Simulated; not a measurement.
# K2Nd2S4, r2SCAN +U with spin-orbit coupling: a self-consistent calculation at fixed positions

Program: an electronic-structure code (development build), plane waves with its own PAW datasets. The cell matches entry 2020009 of the Crystallography Open Database, at 0.977 times its volume per atom.

## Input

Lengths are in Å, energies in eV and positions fractional. Keys for the starting density, mixing and convergence are left out.

```yaml
crystal:
  lattice:
    - [4.130958, 0.0, 0.0]
    - [-2.065479, 3.577517, 0.0]
    - [-4.130958, 2.385012, 14.48876]
  atoms:
    - { symbol: K, position: [0.0, 0.0, 0.0] }
    - { symbol: K, position: [0.0, 0.0, 0.5] }
    - { symbol: Nd, position: [0.5, 0.5, 0.25], spin: 3, spin_axis: [-0.27082, 0.15636, 0.94985] }
    - { symbol: Nd, position: [0.5, 0.5, 0.75], spin: -3, spin_axis: [-0.27082, 0.15636, 0.94985] }
    - { symbol: S, position: [0.23595, 0.76405, 0.353925] }
    - { symbol: S, position: [0.23595, 0.76405, 0.853925] }
    - { symbol: S, position: [0.76405, 0.23595, 0.146075] }
    - { symbol: S, position: [0.76405, 0.23595, 0.646075] }
kpoints:
  mp_grid: { grid: [5, 5, 2], shift: [0.0, 0.0, 0.5] }
magnetization:
  noncollinear: true
  spin_orbit: true
scf:
  occupations: { method: fermi_dirac }
hamiltonian:
  pseudopotentials: { kind: paw_fr }
  xc: r2scan
  hubbard:
    projectors: all-electron-ortho-atomic
    sites: [{ species: Nd, l: f, u_eff: 4.99 }]
basis:
  ecutwfc: 500
```

## Result

- Free energy: -21381.1406 eV per cell, -2672.6426 eV per atom (its zero depends on the PAW datasets)
- Energy extrapolated to zero smearing: -21381.1406 eV per cell
- Valence electrons: 70
- k-points at the start of the run: 25
- Spin: spinor wavefunctions
- Total spin moment of the cell: about (0.0, 0.0, 0.0) μB

Electrons near each atom are the smooth valence density's integral over a sphere (radii in Å: K 1.40, Nd 1.40, S 1.32). The spheres may overlap, only waves up to 11 Å⁻¹ are summed, and the values aren't ionic charges. The spin moments are the program's own, under a smooth weight round each atom that overlaps its neighbours', so an atom can show some of a neighbour's spin and they needn't add up to the total.

| Atom | Electrons | Spin moment (x, y, z), μB |
|---|---|---|
| K 1 | 7.85 | 0.00, 0.00, 0.00 |
| K 2 | 7.85 | 0.00, 0.00, 0.00 |
| Nd 3 | 11.40 | -0.77, 0.44, 2.69 |
| Nd 4 | 11.40 | 0.77, -0.44, -2.69 |
| S 5 | 5.42 | 0.01, 0.00, -0.02 |
| S 6 | 5.42 | -0.01, 0.00, 0.02 |
| S 7 | 5.42 | 0.01, 0.00, -0.02 |
| S 8 | 5.42 | -0.01, 0.00, 0.02 |

Eigenvalues of the Hubbard occupation matrices (spin and orbital together):

- Nd 3 4f: 0.00 0.00 0.00 0.00 0.00 0.01 0.01 0.01 0.02 0.02 0.03 1.00 1.00 1.00
- Nd 4 4f: 0.00 0.00 0.00 0.00 0.00 0.01 0.01 0.01 0.02 0.02 0.03 1.00 1.00 1.00

Long-wave Fourier components of the smooth valence density, as its integral over the cell times exp(-iG·r), in electrons:

| h k l | d, Å | Re | Im |
|---|---|---|---|
| 0 0 2 | 7.244 | -13.6 | 0.00 |
| 0 0 4 | 3.622 | 15.3 | 0.00 |
| 0 1 0 | 3.530 | -2.68 | 0.00 |
| 1 0 0 | 3.530 | -2.68 | 0.00 |
| 1 -1 -2 | 3.530 | -2.68 | 0.00 |
| 0 1 2 | 3.398 | 13.2 | 0.00 |
| 1 0 -2 | 3.398 | 13.2 | 0.00 |
| 1 -1 0 | 3.398 | 13.2 | 0.00 |
| 0 1 -2 | 2.988 | 33.1 | 0.00 |
| 1 0 2 | 2.988 | 33.1 | 0.00 |
| 1 -1 -4 | 2.988 | 33.1 | 0.00 |
| 0 1 4 | 2.762 | 1.64 | 0.00 |
| 1 0 -4 | 2.762 | 1.64 | 0.00 |
| 1 -1 2 | 2.762 | 1.64 | 0.00 |

This state isn't known to be the ground state. An open f shell has many self-consistent states, and a run often ends in a higher one.
